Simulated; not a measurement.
# LuBe, PBE: a self-consistent calculation at fixed positions

Program: an electronic-structure code (development build), plane waves with its own PAW datasets. The cell is a known structure type with other elements put in, then strained and with its atoms displaced. It was generated, and needn't be a real material.

## Input

Lengths are in Å, energies in eV and positions fractional. Keys for the starting density, mixing and convergence are left out.

```yaml
crystal:
  lattice:
    - [3.331635, 0.007719, -0.042085]
    - [0.007719, 3.29278, -0.002701]
    - [-0.042085, -0.002701, 3.306153]
  atoms:
    - { symbol: Lu, position: [0.996291, 0.998265, 0.988239] }
    - { symbol: Be, position: [0.501129, 0.489489, 0.497939] }
kpoints:
  mp_grid: { grid: [5, 6, 5], shift: [0.0, 0.5, 0.5] }
magnetization:
  spin_polarized: false
scf:
  occupations: { method: fermi_dirac }
  lower_state_search: "off"
hamiltonian:
  pseudopotentials: { kind: paw }
  xc: pbe
basis:
  ecutwfc: 420
```

## Result

- Free energy: -14825.0913 eV per cell, -7412.5457 eV per atom (its zero depends on the PAW datasets)
- Energy extrapolated to zero smearing: -14825.0666 eV per cell
- Valence electrons: 27
- k-points at the start of the run: 75
- Spin: not polarised

Electrons near each atom are the smooth valence density's integral over a sphere (radii in Å: Lu 1.40, Be 1.31). The spheres may overlap, only waves up to 11 Å⁻¹ are summed, and the values aren't ionic charges.

| Atom | Electrons |
|---|---|
| Lu 1 | 22.93 |
| Be 2 | 1.73 |

Long-wave Fourier components of the smooth valence density, as its integral over the cell times exp(-iG·r), in electrons:

| h k l | d, Å | Re | Im |
|---|---|---|---|
| 1 0 0 | 3.331 | 17.4 | 0.43 |
| 0 0 1 | 3.305 | 17.3 | 1.33 |
| 0 1 0 | 3.293 | 17.3 | 0.14 |
| 1 0 -1 | 2.377 | 14.8 | -0.74 |
| 1 1 0 | 2.347 | 14.7 | 0.51 |
| 1 -1 0 | 2.336 | 14.6 | 0.16 |
| 0 1 -1 | 2.335 | 14.6 | -0.89 |
| 0 1 1 | 2.331 | 14.5 | 1.23 |
| 1 0 1 | 2.317 | 14.4 | 1.39 |
| 1 1 -1 | 1.931 | 12.2 | -0.48 |
| 1 -1 -1 | 1.923 | 12.1 | -0.75 |
| 1 1 1 | 1.897 | 11.9 | 1.29 |
| 1 -1 1 | 1.893 | 11.9 | 1.02 |
| 2 0 0 | 1.665 | 10.0 | 0.47 |

This state isn't known to be the ground state.
